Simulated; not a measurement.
# Bi6Pt2, PBEsol: a self-consistent calculation at fixed positions

Program: an electronic-structure code (development build), plane waves with its own PAW datasets. The cell is a known structure type with other elements put in, at an estimated volume. It was generated, and needn't be a real material.

## Input

Lengths are in Å, energies in eV and positions fractional. Keys for the starting density, mixing and convergence are left out.

```yaml
crystal:
  lattice:
    - [6.572185, 0.0, 0.0]
    - [-3.286092, 5.691683, 0.0]
    - [0.0, 0.0, 4.913918]
  atoms:
    - { symbol: Bi, position: [0.833, 0.666, 0.25] }
    - { symbol: Bi, position: [0.167, 0.833, 0.75] }
    - { symbol: Bi, position: [0.334, 0.167, 0.25] }
    - { symbol: Bi, position: [0.167, 0.334, 0.75] }
    - { symbol: Bi, position: [0.833, 0.167, 0.25] }
    - { symbol: Bi, position: [0.666, 0.833, 0.75] }
    - { symbol: Pt, position: [0.3333, 0.6667, 0.25] }
    - { symbol: Pt, position: [0.6666, 0.3333, 0.75] }
kpoints:
  mp_grid: { grid: [3, 3, 4], shift: [0.0, 0.0, 0.5] }
magnetization:
  spin_polarized: false
scf:
  occupations: { method: gaussian, width: 0.0401 }
  lower_state_search: "off"
hamiltonian:
  pseudopotentials: { kind: paw }
  xc: pbesol
basis:
  ecutwfc: 420
```

## Result

- Free energy: -98217.0227 eV per cell, -12277.1278 eV per atom (its zero depends on the PAW datasets)
- Energy extrapolated to zero smearing: -98217.0201 eV per cell
- Valence electrons: 126
- k-points at the start of the run: 8
- Spin: not polarised

Electrons near each atom are the smooth valence density's integral over a sphere (radii in Å: Bi 1.40, Pt 1.40). The spheres may overlap, only waves up to 11 Å⁻¹ are summed, and the values aren't ionic charges.

| Atom | Electrons |
|---|---|
| Bi 1 | 12.89 |
| Bi 2 | 12.89 |
| Bi 3 | 12.89 |
| Bi 4 | 12.89 |
| Bi 5 | 12.89 |
| Bi 6 | 12.89 |
| Pt 7 | 16.86 |
| Pt 8 | 16.86 |

Long-wave Fourier components of the smooth valence density, as its integral over the cell times exp(-iG·r), in electrons:

| h k l | d, Å | Re | Im |
|---|---|---|---|
| 0 1 0 | 5.692 | -3.51 | 0.00 |
| 1 0 0 | 5.692 | -3.52 | 0.00 |
| 1 -1 0 | 5.692 | -3.52 | 0.00 |
| 0 1 1 | 3.720 | 5.61 | 0.00 |
| 0 1 -1 | 3.720 | -5.61 | 0.00 |
| 1 0 1 | 3.720 | -5.60 | -0.01 |
| 1 0 -1 | 3.720 | 5.60 | 0.01 |
| 1 -1 1 | 3.720 | 5.60 | 0.01 |
| 1 -1 -1 | 3.720 | -5.60 | -0.01 |
| 1 1 0 | 3.286 | 6.37 | 0.01 |
| 1 -2 0 | 3.286 | 6.37 | 0.01 |
| 2 -1 0 | 3.286 | 6.37 | 0.01 |
| 0 2 0 | 2.846 | -32.5 | 0.00 |
| 2 0 0 | 2.846 | -32.5 | -0.01 |

This state isn't known to be the ground state.
